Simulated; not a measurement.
# Te2Au3Pb, r2SCAN: a self-consistent calculation at fixed positions

Program: an electronic-structure code (development build), plane waves with its own PAW datasets. The cell is a known structure type with other elements put in, at an estimated volume. It was generated, and needn't be a real material.

## Input

Lengths are in Å, energies in eV and positions fractional. Keys for the starting density, mixing and convergence are left out.

```yaml
crystal:
  lattice:
    - [4.595247, 0.0, 0.0]
    - [2.297623, -7.717018, 0.0]
    - [0.0, 0.0, -4.755081]
  atoms:
    - { symbol: Te, position: [0.127, 0.746, 0.5] }
    - { symbol: Te, position: [0.873, 0.254, 0.5] }
    - { symbol: Au, position: [0.5, 0.0, 0.5] }
    - { symbol: Pb, position: [0.0, 0.0, 0.0] }
    - { symbol: Au, position: [0.315, 0.37, 0.0] }
    - { symbol: Au, position: [0.685, 0.63, 0.0] }
kpoints:
  mp_grid: { grid: [4, 3, 4], shift: [0.5, 0.5, 0.5] }
magnetization:
  spin_polarized: false
scf:
  occupations: { method: gaussian, width: 0.2621 }
  lower_state_search: "off"
hamiltonian:
  pseudopotentials: { kind: paw }
  xc: r2scan
basis:
  ecutwfc: 500
```

## Result

- Free energy: -65398.7858 eV per cell, -10899.7976 eV per atom (its zero depends on the PAW datasets)
- Energy extrapolated to zero smearing: -65398.7378 eV per cell
- Valence electrons: 103
- k-points at the start of the run: 12
- Spin: not polarised

Electrons near each atom are the smooth valence density's integral over a sphere (radii in Å: Te 1.40, Au 1.40, Pb 1.40). The spheres may overlap, only waves up to 11 Å⁻¹ are summed, and the values aren't ionic charges.

| Atom | Electrons |
|---|---|
| Te 1 | 13.96 |
| Te 2 | 13.96 |
| Au 3 | 17.72 |
| Pb 4 | 11.94 |
| Au 5 | 17.61 |
| Au 6 | 17.61 |

Long-wave Fourier components of the smooth valence density, as its integral over the cell times exp(-iG·r), in electrons:

| h k l | d, Å | Re | Im |
|---|---|---|---|
| 0 1 0 | 7.717 | 5.15 | 0.00 |
| 0 0 1 | 4.755 | 0.86 | 0.00 |
| 1 0 0 | 4.404 | 0.06 | 0.00 |
| 1 1 0 | 4.404 | 0.06 | 0.00 |
| 0 1 1 | 4.048 | -24.1 | 0.00 |
| 0 1 -1 | 4.048 | -24.1 | 0.00 |
| 0 2 0 | 3.858 | -0.93 | 0.00 |
| 1 2 0 | 3.427 | 4.76 | 0.00 |
| 1 -1 0 | 3.427 | 4.76 | 0.00 |
| 1 0 1 | 3.231 | -3.32 | 0.00 |
| 1 0 -1 | 3.231 | -3.32 | 0.00 |
| 1 1 1 | 3.231 | -3.32 | 0.00 |
| 1 1 -1 | 3.231 | -3.32 | 0.00 |
| 0 2 1 | 2.996 | 12.8 | 0.00 |

This state isn't known to be the ground state.
